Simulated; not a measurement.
# O2, PBE: a self-consistent calculation at fixed positions

Program: an electronic-structure code (development build), plane waves with its own PAW datasets. The system is an isolated atom, molecule or cluster in a periodic box.

## Input

Lengths are in Å, energies in eV and positions fractional. Keys for the starting density, mixing and convergence are left out.

```yaml
crystal:
  lattice:
    - [6.132567, 0.0, 0.0]
    - [0.0, 9.696066, 0.0]
    - [0.0, 0.0, 7.158166]
  atoms:
    - { symbol: O, position: [0.462157, 0.734881, 0.038568] }
    - { symbol: O, position: [0.523027, 0.647692, 0.161595] }
kpoints:
  mp_grid: { grid: [1, 1, 1], shift: [0.0, 0.0, 0.0] }
magnetization:
  spin_polarized: false
scf:
  occupations: { method: fermi_dirac }
  lower_state_search: "off"
hamiltonian:
  pseudopotentials: { kind: paw }
  xc: pbe
basis:
  ecutwfc: 420
```

## Result

- Free energy: -1128.9746 eV per cell, -564.4873 eV per atom (its zero depends on the PAW datasets)
- Energy extrapolated to zero smearing: -1128.8359 eV per cell
- Valence electrons: 12
- k-points at the start of the run: 1
- Spin: not polarised

Electrons near each atom are the smooth valence density's integral over a sphere (radii in Å: O 0.95). The spheres may overlap, only waves up to 11 Å⁻¹ are summed, and the values aren't ionic charges.

| Atom | Electrons |
|---|---|
| O 1 | 5.68 |
| O 2 | 5.68 |

Long-wave Fourier components of the smooth valence density, as its integral over the cell times exp(-iG·r), in electrons:

| h k l | d, Å | Re | Im |
|---|---|---|---|
| 0 1 0 | 9.696 | -4.01 | 10.4 |
| 0 0 1 | 7.158 | 8.40 | -6.11 |
| 1 0 0 | 6.133 | -10.7 | -0.50 |
| 0 1 1 | 5.759 | 2.76 | 10.4 |
| 0 1 -1 | 5.759 | -7.16 | 4.62 |
| 1 1 0 | 5.183 | 4.25 | -9.64 |
| 1 -1 0 | 5.183 | 2.99 | 8.95 |
| 0 2 0 | 4.848 | -6.55 | -5.96 |
| 1 0 1 | 4.657 | -7.17 | 4.72 |
| 1 0 -1 | 4.657 | -7.86 | -6.30 |
| 1 1 1 | 4.198 | -2.01 | -9.25 |
| 1 1 -1 | 4.198 | 7.65 | -4.44 |
| 1 -1 1 | 4.198 | 5.27 | 3.76 |
| 1 -1 -1 | 4.198 | -2.99 | 9.44 |

This state isn't known to be the ground state.
